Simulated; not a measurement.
# Fe2O4, PBE +U: a self-consistent calculation at fixed positions

Program: an electronic-structure code (development build), plane waves with its own PAW datasets. The cell is a known structure type with other elements put in, at an estimated volume. It was generated, and needn't be a real material.

## Input

Lengths are in Å, energies in eV and positions fractional. Keys for the starting density, mixing and convergence are left out.

```yaml
crystal:
  lattice:
    - [4.47508517, 0.0, 0.0]
    - [0.0, 4.47508517, 0.0]
    - [0.0, 0.0, 2.94170474]
  atoms:
    - { symbol: Fe, position: [0.0, 0.0, 0.0], spin: 4.0 }
    - { symbol: Fe, position: [0.5, 0.5, 0.5], spin: 4.0 }
    - { symbol: O, position: [0.304, 0.304, 0.0] }
    - { symbol: O, position: [0.696, 0.696, 0.0] }
    - { symbol: O, position: [0.804, 0.196, 0.5] }
    - { symbol: O, position: [0.196, 0.804, 0.5] }
kpoints:
  mp_grid: { grid: [4, 4, 6], shift: [0.5, 0.5, 0.0] }
magnetization:
  spin_polarized: true
scf:
  occupations: { method: gaussian, width: 0.0136 }
hamiltonian:
  pseudopotentials: { kind: paw }
  xc: pbe
  hubbard:
    projectors: all-electron-ortho-atomic
    sites: [{ species: Fe, l: d, u_eff: 5.79 }]
basis:
  ecutwfc: 420
```

## Result

- Free energy: -11220.7517 eV per cell, -1870.1253 eV per atom (its zero depends on the PAW datasets)
- Energy extrapolated to zero smearing: -11220.7517 eV per cell
- Valence electrons: 56
- k-points at the start of the run: 12
- Spin: collinear
- Total spin moment of the cell: about 8.1 μB

Electrons near each atom are the smooth valence density's integral over a sphere (radii in Å: Fe 1.40, O 0.95). The spheres may overlap, only waves up to 11 Å⁻¹ are summed, and the values aren't ionic charges. The spin moments are the program's own, from other spheres that don't overlap.

| Atom | Electrons | Spin moment, μB |
|---|---|---|
| Fe 1 | 16.43 | 3.62 |
| Fe 2 | 16.43 | 3.62 |
| O 3 | 5.70 | 0.01 |
| O 4 | 5.70 | 0.01 |
| O 5 | 5.70 | 0.01 |
| O 6 | 5.70 | 0.01 |

Long-wave Fourier components of the smooth valence density, as its integral over the cell times exp(-iG·r), in electrons:

| h k l | d, Å | Re | Im |
|---|---|---|---|
| 1 1 0 | 3.164 | 24.7 | 0.00 |
| 1 -1 0 | 3.164 | 24.7 | 0.00 |
| 0 1 1 | 2.458 | 14.5 | 0.00 |
| 0 1 -1 | 2.458 | 14.5 | 0.00 |
| 1 0 1 | 2.458 | 14.5 | 0.00 |
| 1 0 -1 | 2.458 | 14.5 | 0.00 |
| 0 2 0 | 2.237 | 7.60 | 0.00 |
| 2 0 0 | 2.237 | 7.60 | 0.00 |
| 1 1 1 | 2.155 | -11.8 | 0.00 |
| 1 1 -1 | 2.155 | -11.8 | 0.00 |
| 1 -1 1 | 2.155 | 11.8 | 0.00 |
| 1 -1 -1 | 2.155 | 11.8 | 0.00 |
| 1 2 0 | 2.001 | 7.17 | 0.00 |
| 1 -2 0 | 2.001 | -7.17 | 0.00 |

This state isn't known to be the ground state.
